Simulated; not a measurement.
# YbZn, PBE: a self-consistent calculation at fixed positions

Program: an electronic-structure code (development build), plane waves with its own PAW datasets. The cell is a known structure type with other elements put in, then strained and with its atoms displaced. It was generated, and needn't be a real material.

## Input

Lengths are in Å, energies in eV and positions fractional. Keys for the starting density, mixing and convergence are left out.

```yaml
crystal:
  lattice:
    - [3.468687, -0.037798, 0.001843]
    - [-0.037798, 3.427419, 0.006441]
    - [0.001843, 0.006441, 3.501028]
  atoms:
    - { symbol: Yb, position: [0.017188, 0.025947, 0.035239] }
    - { symbol: Zn, position: [0.510528, 0.487102, 0.502748] }
kpoints:
  mp_grid: { grid: [5, 5, 5], shift: [0.5, 0.5, 0.0] }
magnetization:
  spin_polarized: false
scf:
  occupations: { method: fermi_dirac }
  lower_state_search: "off"
hamiltonian:
  pseudopotentials: { kind: paw }
  xc: pbe
basis:
  ecutwfc: 420
```

## Result

- Free energy: -17114.5793 eV per cell, -8557.2896 eV per atom (its zero depends on the PAW datasets)
- Energy extrapolated to zero smearing: -17114.5324 eV per cell
- Valence electrons: 36
- k-points at the start of the run: 63
- Spin: not polarised

Electrons near each atom are the smooth valence density's integral over a sphere (radii in Å: Yb 1.40, Zn 1.40). The spheres may overlap, only waves up to 11 Å⁻¹ are summed, and the values aren't ionic charges.

| Atom | Electrons |
|---|---|
| Yb 1 | 22.11 |
| Zn 2 | 11.31 |

Long-wave Fourier components of the smooth valence density, as its integral over the cell times exp(-iG·r), in electrons:

| h k l | d, Å | Re | Im |
|---|---|---|---|
| 0 0 1 | 3.501 | 8.24 | -3.77 |
| 1 0 0 | 3.468 | 8.56 | -1.32 |
| 0 1 0 | 3.427 | 8.38 | -3.62 |
| 1 0 1 | 2.465 | 21.0 | -5.26 |
| 1 -1 0 | 2.465 | 21.7 | -0.30 |
| 1 0 -1 | 2.462 | 21.7 | 1.26 |
| 0 1 1 | 2.454 | 20.7 | -4.89 |
| 0 1 -1 | 2.444 | 21.6 | 1.56 |
| 1 1 0 | 2.411 | 20.9 | -3.67 |
| 1 -1 -1 | 2.017 | 5.33 | 4.12 |
| 1 -1 1 | 2.014 | 5.64 | -0.96 |
| 1 1 1 | 1.989 | 4.22 | -5.62 |
| 1 1 -1 | 1.983 | 5.59 | -0.79 |
| 0 0 2 | 1.750 | 14.8 | -4.53 |

This state isn't known to be the ground state.
